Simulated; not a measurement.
# Th2O2S2, PBE: a self-consistent calculation at fixed positions

Program: an electronic-structure code (development build), plane waves with its own PAW datasets. The cell is disordered. It was generated, and needn't be a real material.

## Input

Lengths are in Å, energies in eV and positions fractional. Keys for the starting density, mixing and convergence are left out.

```yaml
crystal:
  lattice:
    - [3.980621, 0.022284, -0.230802]
    - [-1.009274, 5.689021, -0.102132]
    - [-0.199332, -0.090316, 5.069217]
  atoms:
    - { symbol: Th, position: [0.770826, 0.5818, 0.94479] }
    - { symbol: Th, position: [0.357558, 0.121994, 0.291501] }
    - { symbol: O, position: [0.87181, 0.685976, 0.455956] }
    - { symbol: O, position: [0.225214, 0.830537, 0.67334] }
    - { symbol: S, position: [0.33311, 0.618832, 0.376835] }
    - { symbol: S, position: [0.925258, 0.158214, 0.708432] }
kpoints:
  mp_grid: { grid: [5, 3, 4], shift: [0.5, 0.5, 0.5] }
magnetization:
  spin_polarized: false
scf:
  occupations: { method: fermi_dirac, width: 0.0179 }
  lower_state_search: "off"
hamiltonian:
  pseudopotentials: { kind: paw }
  xc: pbe
basis:
  ecutwfc: 420
```

## Result

- Free energy: -29405.9936 eV per cell, -4900.9989 eV per atom (its zero depends on the PAW datasets)
- Energy extrapolated to zero smearing: -29405.9921 eV per cell
- Valence electrons: 48
- k-points at the start of the run: 30
- Spin: not polarised

Electrons near each atom are the smooth valence density's integral over a sphere (radii in Å: Th 1.40, O 0.95, S 1.32). The spheres may overlap, only waves up to 11 Å⁻¹ are summed, and the values aren't ionic charges.

| Atom | Electrons |
|---|---|
| Th 1 | 8.50 |
| Th 2 | 8.52 |
| O 3 | 5.56 |
| O 4 | 5.56 |
| S 5 | 5.55 |
| S 6 | 5.34 |

Long-wave Fourier components of the smooth valence density, as its integral over the cell times exp(-iG·r), in electrons:

| h k l | d, Å | Re | Im |
|---|---|---|---|
| 0 1 0 | 5.691 | -1.64 | 7.29 |
| 0 0 1 | 5.045 | -6.82 | -0.28 |
| 1 0 0 | 3.910 | 2.90 | -1.55 |
| 0 1 -1 | 3.863 | -0.95 | -4.53 |
| 0 1 1 | 3.693 | -6.14 | -2.66 |
| 1 -1 0 | 3.516 | 0.04 | -10.5 |
| 1 0 -1 | 3.258 | 1.30 | -0.91 |
| 1 1 0 | 2.992 | -1.20 | -4.16 |
| 1 -1 -1 | 2.977 | 3.29 | 3.16 |
| 1 0 1 | 2.946 | -3.78 | 9.60 |
| 0 2 0 | 2.845 | -4.07 | -10.1 |
| 1 -1 1 | 2.801 | -0.26 | -2.15 |
| 1 1 -1 | 2.698 | -4.41 | -10.0 |
| 0 2 -1 | 2.528 | 9.78 | 2.95 |

This state isn't known to be the ground state.
